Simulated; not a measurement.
# Bi2IO4Lu, a composed functional: a self-consistent calculation at fixed positions

Program: an electronic-structure code (development build), plane waves with its own PAW datasets. The cell is strained, with displaced atoms. It was generated, and needn't be a real material.

## Input

Lengths are in Å, energies in eV and positions fractional. Keys for the starting density, mixing and convergence are left out.

```yaml
crystal:
  lattice:
    - [3.790738, -0.012925, 0.017757]
    - [-0.012925, 3.745271, 0.009755]
    - [0.043777, 0.02405, 9.301998]
  atoms:
    - { symbol: Bi, position: [0.496896, 0.4876, 0.745034] }
    - { symbol: Bi, position: [0.498458, 0.496651, 0.256948] }
    - { symbol: I, position: [0.996547, 0.995639, 0.496964] }
    - { symbol: O, position: [0.499018, 0.994937, 0.858206] }
    - { symbol: O, position: [0.009955, 0.499335, 0.857989] }
    - { symbol: O, position: [0.499243, 0.998263, 0.141261] }
    - { symbol: O, position: [0.997973, 0.496882, 0.144032] }
    - { symbol: Lu, position: [0.995851, 0.994303, 0.004376] }
kpoints:
  mp_grid: { grid: [5, 5, 2], shift: [0.0, 0.0, 0.5] }
magnetization:
  spin_polarized: false
scf:
  occupations: { method: fermi_dirac }
  lower_state_search: "off"
hamiltonian:
  pseudopotentials: { kind: paw }
  xc: { exchange: { rpw86: 0.28, rpbe: 0.72 }, correlation: pbe }
basis:
  ecutwfc: 420
```

## Result

- Free energy: -49443.6124 eV per cell, -6180.4515 eV per atom (its zero depends on the PAW datasets)
- Energy extrapolated to zero smearing: -49443.6124 eV per cell
- Valence electrons: 96
- k-points at the start of the run: 25
- Spin: not polarised

Electrons near each atom are the smooth valence density's integral over a sphere (radii in Å: Bi 1.40, I 1.40, O 0.95, Lu 1.40). The spheres may overlap, only waves up to 11 Å⁻¹ are summed, and the values aren't ionic charges.

| Atom | Electrons |
|---|---|
| Bi 1 | 12.93 |
| Bi 2 | 12.91 |
| I 3 | 15.18 |
| O 4 | 5.79 |
| O 5 | 5.78 |
| O 6 | 5.80 |
| O 7 | 5.79 |
| Lu 8 | 23.08 |

Long-wave Fourier components of the smooth valence density, as its integral over the cell times exp(-iG·r), in electrons:

| h k l | d, Å | Re | Im |
|---|---|---|---|
| 0 0 1 | 9.302 | 21.4 | -0.97 |
| 0 0 2 | 4.651 | 7.68 | -0.32 |
| 1 0 0 | 3.791 | 12.2 | 0.18 |
| 0 1 0 | 3.745 | 12.2 | 0.17 |
| 1 0 1 | 3.522 | 8.36 | -0.74 |
| 1 0 -1 | 3.499 | 7.58 | 0.85 |
| 0 1 1 | 3.481 | 8.49 | -0.22 |
| 0 1 -1 | 3.468 | 7.71 | 1.11 |
| 0 0 3 | 3.100 | -7.60 | -1.97 |
| 1 0 2 | 2.952 | 42.7 | 0.21 |
| 1 0 -2 | 2.925 | 41.6 | 1.63 |
| 0 1 2 | 2.925 | 42.1 | 0.84 |
| 0 1 -2 | 2.909 | 42.3 | 2.37 |
| 1 -1 0 | 2.673 | 22.1 | -0.25 |

This state isn't known to be the ground state.
